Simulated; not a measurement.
# Fe3C6N6, a composed functional: a self-consistent calculation at fixed positions

Program: an electronic-structure code (development build), plane waves with its own PAW datasets. The cell is a known structure type with other elements put in, then strained and with its atoms displaced. It was generated, and needn't be a real material.

## Input

Lengths are in Å, energies in eV and positions fractional. Keys for the starting density, mixing and convergence are left out.

```yaml
crystal:
  lattice:
    - [0.084955, 4.979612, 5.010959]
    - [5.076199, -0.068075, 5.163989]
    - [5.035114, 5.091556, -0.02699]
  atoms:
    - { symbol: Fe, position: [0.497792, 0.501127, 0.502566] }
    - { symbol: Fe, position: [0.255189, 0.251174, 0.24575] }
    - { symbol: Fe, position: [0.00093, 0.003426, 0.00088] }
    - { symbol: C, position: [0.812147, 0.191123, 0.187696] }
    - { symbol: C, position: [0.817034, 0.186763, 0.810258] }
    - { symbol: C, position: [0.193831, 0.806267, 0.812623] }
    - { symbol: C, position: [0.197655, 0.799858, 0.191696] }
    - { symbol: C, position: [0.809129, 0.807735, 0.193762] }
    - { symbol: C, position: [0.189977, 0.186712, 0.809804] }
    - { symbol: "N", position: [0.690082, 0.310963, 0.312378] }
    - { symbol: "N", position: [0.687857, 0.313036, 0.688359] }
    - { symbol: "N", position: [0.304693, 0.688949, 0.689941] }
    - { symbol: "N", position: [0.320495, 0.688031, 0.306657] }
    - { symbol: "N", position: [0.69554, 0.692091, 0.29889] }
    - { symbol: "N", position: [0.309916, 0.309681, 0.692087] }
kpoints:
  mp_grid: { grid: [3, 3, 3], shift: [0.0, 0.5, 0.5] }
magnetization:
  spin_polarized: false
scf:
  occupations: { method: gaussian, width: 0.0944 }
  lower_state_search: "off"
hamiltonian:
  pseudopotentials: { kind: paw }
  xc:
    exchange: { pbe: { weight: 1.0, kappa: 0.955, mu: 0.1849 } }
    correlation: lda
basis:
  ecutwfc: 420
```

## Result

- Free energy: -17340.9818 eV per cell, -1156.0655 eV per atom (its zero depends on the PAW datasets)
- Energy extrapolated to zero smearing: -17340.9091 eV per cell
- Valence electrons: 102
- k-points at the start of the run: 14
- Spin: not polarised

Electrons near each atom are the smooth valence density's integral over a sphere (radii in Å: Fe 1.40, C 1.06, N 1.02). The spheres may overlap, only waves up to 11 Å⁻¹ are summed, and the values aren't ionic charges.

| Atom | Electrons |
|---|---|
| Fe 1 | 16.94 |
| Fe 2 | 14.62 |
| Fe 3 | 17.19 |
| C 4 | 4.43 |
| C 5 | 4.24 |
| C 6 | 4.46 |
| C 7 | 4.45 |
| C 8 | 4.58 |
| C 9 | 4.35 |
| N 10 | 5.26 |
| N 11 | 5.15 |
| N 12 | 5.31 |
| N 13 | 5.31 |
| N 14 | 5.35 |
| N 15 | 5.21 |

Long-wave Fourier components of the smooth valence density, as its integral over the cell times exp(-iG·r), in electrons:

| h k l | d, Å | Re | Im |
|---|---|---|---|
| 0 1 0 | 5.943 | -2.75 | -14.1 |
| 0 0 1 | 5.879 | -1.60 | -14.1 |
| 1 1 1 | 5.840 | -2.47 | 13.7 |
| 1 0 0 | 5.710 | -2.87 | -14.3 |
| 1 1 0 | 5.097 | 33.4 | 0.12 |
| 1 0 1 | 5.067 | 33.7 | 0.19 |
| 0 1 1 | 5.012 | 33.5 | -0.39 |
| 0 1 -1 | 3.659 | 31.3 | -0.40 |
| 1 2 1 | 3.620 | 31.7 | -1.25 |
| 1 1 2 | 3.580 | 31.7 | -0.30 |
| 1 -1 0 | 3.547 | 31.3 | 0.45 |
| 2 1 1 | 3.531 | 31.5 | -0.52 |
| 1 0 -1 | 3.530 | 30.7 | -0.73 |
| 1 2 0 | 3.117 | 0.59 | 10.9 |

This state isn't known to be the ground state.
